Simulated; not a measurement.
# O2Se2La2Cu2, revPBE +U: a self-consistent calculation at fixed positions

Program: an electronic-structure code (development build), plane waves with its own PAW datasets. The cell is a known structure type with other elements put in, then strained and with its atoms displaced. It was generated, and needn't be a real material.

## Input

Lengths are in Å, energies in eV and positions fractional. Keys for the starting density, mixing and convergence are left out.

```yaml
crystal:
  lattice:
    - [4.176222, -0.004026, 0.00476]
    - [-0.004026, 4.147176, -0.007595]
    - [0.010146, -0.016187, 8.887893]
  atoms:
    - { symbol: O, position: [0.224864, 0.683499, 0.986814] }
    - { symbol: O, position: [0.726212, 0.199554, 0.029367] }
    - { symbol: Se, position: [0.204051, 0.272332, 0.653131] }
    - { symbol: Se, position: [0.703307, 0.778113, 0.331158] }
    - { symbol: La, position: [0.32437, 0.29036, 0.158337] }
    - { symbol: La, position: [0.719961, 0.740096, 0.854507] }
    - { symbol: Cu, position: [0.273219, 0.731558, 0.495047] }
    - { symbol: Cu, position: [0.822272, 0.270937, 0.511168] }
kpoints:
  mp_grid: { grid: [4, 4, 2], shift: [0.0, 0.5, 0.5] }
magnetization:
  spin_polarized: false
scf:
  occupations: { method: fermi_dirac }
  lower_state_search: "off"
hamiltonian:
  pseudopotentials: { kind: paw }
  xc: revpbe
  hubbard:
    projectors: all-electron-ortho-atomic
    sites: [{ species: Cu, l: d, u_eff: 3.79 }]
basis:
  ecutwfc: 420
```

## Result

- Free energy: -37864.3685 eV per cell, -4733.0461 eV per atom (its zero depends on the PAW datasets)
- Energy extrapolated to zero smearing: -37864.3685 eV per cell
- Valence electrons: 104
- k-points at the start of the run: 16
- Spin: not polarised

Electrons near each atom are the smooth valence density's integral over a sphere (radii in Å: O 0.95, Se 1.40, La 1.40, Cu 1.40). The spheres may overlap, only waves up to 11 Å⁻¹ are summed, and the values aren't ionic charges.

| Atom | Electrons |
|---|---|
| O 1 | 5.67 |
| O 2 | 5.71 |
| Se 3 | 15.43 |
| Se 4 | 15.18 |
| La 5 | 8.43 |
| La 6 | 8.15 |
| Cu 7 | 18.62 |
| Cu 8 | 18.84 |

Eigenvalues of the Hubbard occupation matrices (for one spin):

- Cu 7 3d: 0.98 0.98 0.99 0.99 0.99
- Cu 8 3d: 0.96 0.99 0.99 0.99 0.99

Long-wave Fourier components of the smooth valence density, as its integral over the cell times exp(-iG·r), in electrons:

| h k l | d, Å | Re | Im |
|---|---|---|---|
| 0 0 1 | 8.888 | -30.1 | -1.17 |
| 0 0 2 | 4.444 | 27.6 | -3.19 |
| 1 0 0 | 4.176 | 0.82 | -1.05 |
| 0 1 0 | 4.147 | -6.06 | -0.07 |
| 1 0 1 | 3.783 | 4.65 | 11.2 |
| 1 0 -1 | 3.776 | -18.4 | -5.16 |
| 0 1 -1 | 3.763 | -9.78 | 4.29 |
| 0 1 1 | 3.753 | 14.5 | -1.71 |
| 1 0 2 | 3.047 | -15.1 | -8.44 |
| 1 0 -2 | 3.040 | 26.8 | 2.29 |
| 0 1 -2 | 3.038 | 28.2 | -4.18 |
| 0 1 2 | 3.026 | -36.3 | 2.03 |
| 0 0 3 | 2.963 | -6.67 | 4.57 |
| 1 -1 0 | 2.946 | -9.41 | 19.4 |

This state isn't known to be the ground state.
